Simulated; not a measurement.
# Pb2Ti2O6, r2SCAN +U: a self-consistent calculation at fixed positions

Program: an electronic-structure code (development build), plane waves with its own PAW datasets. The cell matches entry 1011028 of the Crystallography Open Database, at 0.985 times its volume per atom.

## Input

Lengths are in Å, energies in eV and positions fractional. Keys for the starting density, mixing and convergence are left out.

```yaml
crystal:
  lattice:
    - [3.97943902, 0.0, 0.0]
    - [0.0, 8.37870886, 0.0]
    - [0.0, 0.0, 3.85508155]
  atoms:
    - { symbol: Pb, position: [0.0, 0.0, 0.0] }
    - { symbol: Pb, position: [0.0, 0.5, 0.0] }
    - { symbol: Ti, position: [0.5, 0.25, 0.5] }
    - { symbol: Ti, position: [0.5, 0.75, 0.5] }
    - { symbol: O, position: [0.5, 0.25, 0.0] }
    - { symbol: O, position: [0.5, 0.75, 0.0] }
    - { symbol: O, position: [0.5, 0.0, 0.5] }
    - { symbol: O, position: [0.5, 0.5, 0.5] }
    - { symbol: O, position: [0.0, 0.25, 0.5] }
    - { symbol: O, position: [0.0, 0.75, 0.5] }
kpoints:
  mp_grid: { grid: [5, 2, 5], shift: [0.5, 0.5, 0.5] }
magnetization:
  spin_polarized: true
scf:
  occupations: { method: fermi_dirac }
hamiltonian:
  pseudopotentials: { kind: paw }
  xc: r2scan
  hubbard:
    projectors: all-electron-ortho-atomic
    sites: [{ species: Ti, l: d, u: 3.09, j: 0.75 }]
basis:
  ecutwfc: 500
```

## Result

- Free energy: -32267.2467 eV per cell, -3226.7247 eV per atom (its zero depends on the PAW datasets)
- Energy extrapolated to zero smearing: -32267.2467 eV per cell
- Valence electrons: 88
- k-points at the start of the run: 9
- Spin: collinear, with every site's spin moment under 0.01 μB

Electrons near each atom are the smooth valence density's integral over a sphere (radii in Å: Pb 1.40, Ti 1.40, O 0.95). The spheres may overlap, only waves up to 11 Å⁻¹ are summed, and the values aren't ionic charges.

| Atom | Electrons |
|---|---|
| Pb 1 | 11.74 |
| Pb 2 | 11.74 |
| Ti 3 | 11.57 |
| Ti 4 | 11.57 |
| O 5 | 5.76 |
| O 6 | 5.76 |
| O 7 | 5.67 |
| O 8 | 5.67 |
| O 9 | 5.72 |
| O 10 | 5.72 |

Long-wave Fourier components of the smooth valence density, as the integral over the cell of the density times exp(-iG·r), in electrons:

| h k l | d, Å | Re | Im |
|---|---|---|---|
| 0 2 0 | 4.189 | -8.64 | 0.00 |
| 1 0 0 | 3.979 | -8.61 | 0.00 |
| 0 0 1 | 3.855 | -8.59 | 0.00 |
| 1 2 0 | 2.885 | 19.2 | 0.00 |
| 1 -2 0 | 2.885 | 19.2 | 0.00 |
| 0 2 1 | 2.837 | 18.8 | 0.00 |
| 0 2 -1 | 2.837 | 18.8 | 0.00 |
| 1 0 1 | 2.769 | 18.3 | 0.00 |
| 1 0 -1 | 2.769 | 18.3 | 0.00 |
| 1 2 1 | 2.310 | 21.6 | 0.00 |
| 1 2 -1 | 2.310 | 21.6 | 0.00 |
| 1 -2 1 | 2.310 | 21.6 | 0.00 |
| 1 -2 -1 | 2.310 | 21.6 | 0.00 |
| 0 4 0 | 2.095 | 39.0 | 0.00 |

This state isn't known to be the ground state.
